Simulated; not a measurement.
# PtO2Cu, HSE06: a self-consistent calculation at fixed positions

Program: an electronic-structure code (development build), plane waves with its own PAW datasets. The cell is a known structure type with other elements put in, then strained and with its atoms displaced. It was generated, and needn't be a real material.

## Input

Lengths are in Å, energies in eV and positions fractional. Keys for the starting density, mixing and convergence are left out.

```yaml
crystal:
  lattice:
    - [0.627284, -1.385009, -2.512121]
    - [-0.062113, 1.580074, -2.525445]
    - [5.124582, 1.489643, 2.718274]
  atoms:
    - { symbol: Pt, position: [0.575996, 0.45508, 0.531173] }
    - { symbol: O, position: [0.054404, 0.156288, 0.343736] }
    - { symbol: O, position: [0.82508, 0.948613, 0.680965] }
    - { symbol: Cu, position: [0.068599, 0.960411, 0.998881], spin: 1.0 }
kpoints:
  mp_grid: { grid: [4, 4, 2], shift: [0, 0, 0] }
magnetization:
  spin_polarized: true
scf:
  occupations: { method: fermi_dirac }
hamiltonian:
  pseudopotentials: { kind: paw }
  xc: hse06
basis:
  ecutwfc: 420
```

## Result

The hybrid ran on the mesh above. Its free energy and density were then corrected to a 7×7×3 mesh, by adding the change that a PBE run showed between the two meshes.

- Free energy: -20275.2700 eV per cell, -5068.8175 eV per atom (its zero depends on the PAW datasets)
- Valence electrons: 49
- k-points at the start of the run: 20
- Spin: collinear
- Total spin moment of the cell: about 0.2 μB

Electrons near each atom are the smooth valence density's integral over a sphere (radii in Å: Pt 1.40, O 0.95, Cu 1.40). The spheres may overlap, only waves up to 11 Å⁻¹ are summed, and the values aren't ionic charges. The spin moments are the program's own, from other spheres that don't overlap.

| Atom | Electrons | Spin moment, μB |
|---|---|---|
| Pt 1 | 18.60 | 0.08 |
| O 2 | 5.87 | 0.06 |
| O 3 | 6.17 | 0.01 |
| Cu 4 | 18.87 | 0.00 |

Long-wave Fourier components of the smooth valence density, as its integral over the cell times exp(-iG·r), in electrons:

| h k l | d, Å | Re | Im |
|---|---|---|---|
| 0 0 1 | 5.611 | -2.86 | 3.47 |
| 0 0 2 | 2.805 | 19.1 | -2.96 |
| 0 1 0 | 2.603 | 10.2 | -1.30 |
| 1 0 -1 | 2.528 | 22.2 | -7.41 |
| 1 1 -1 | 2.528 | 9.94 | -1.77 |
| 1 0 0 | 2.522 | 9.68 | 0.69 |
| 0 1 -1 | 2.501 | 21.9 | 6.96 |
| 1 1 0 | 2.378 | 22.4 | -3.87 |
| 0 1 1 | 2.242 | 13.9 | 6.39 |
| 1 1 -2 | 2.237 | 13.5 | -2.26 |
| 1 0 -2 | 2.135 | -1.67 | -7.79 |
| 1 0 1 | 2.124 | 10.6 | -11.2 |
| 0 1 -2 | 2.059 | 0.39 | -0.49 |
| 1 1 1 | 1.959 | -0.17 | 0.55 |

This state isn't known to be the ground state.
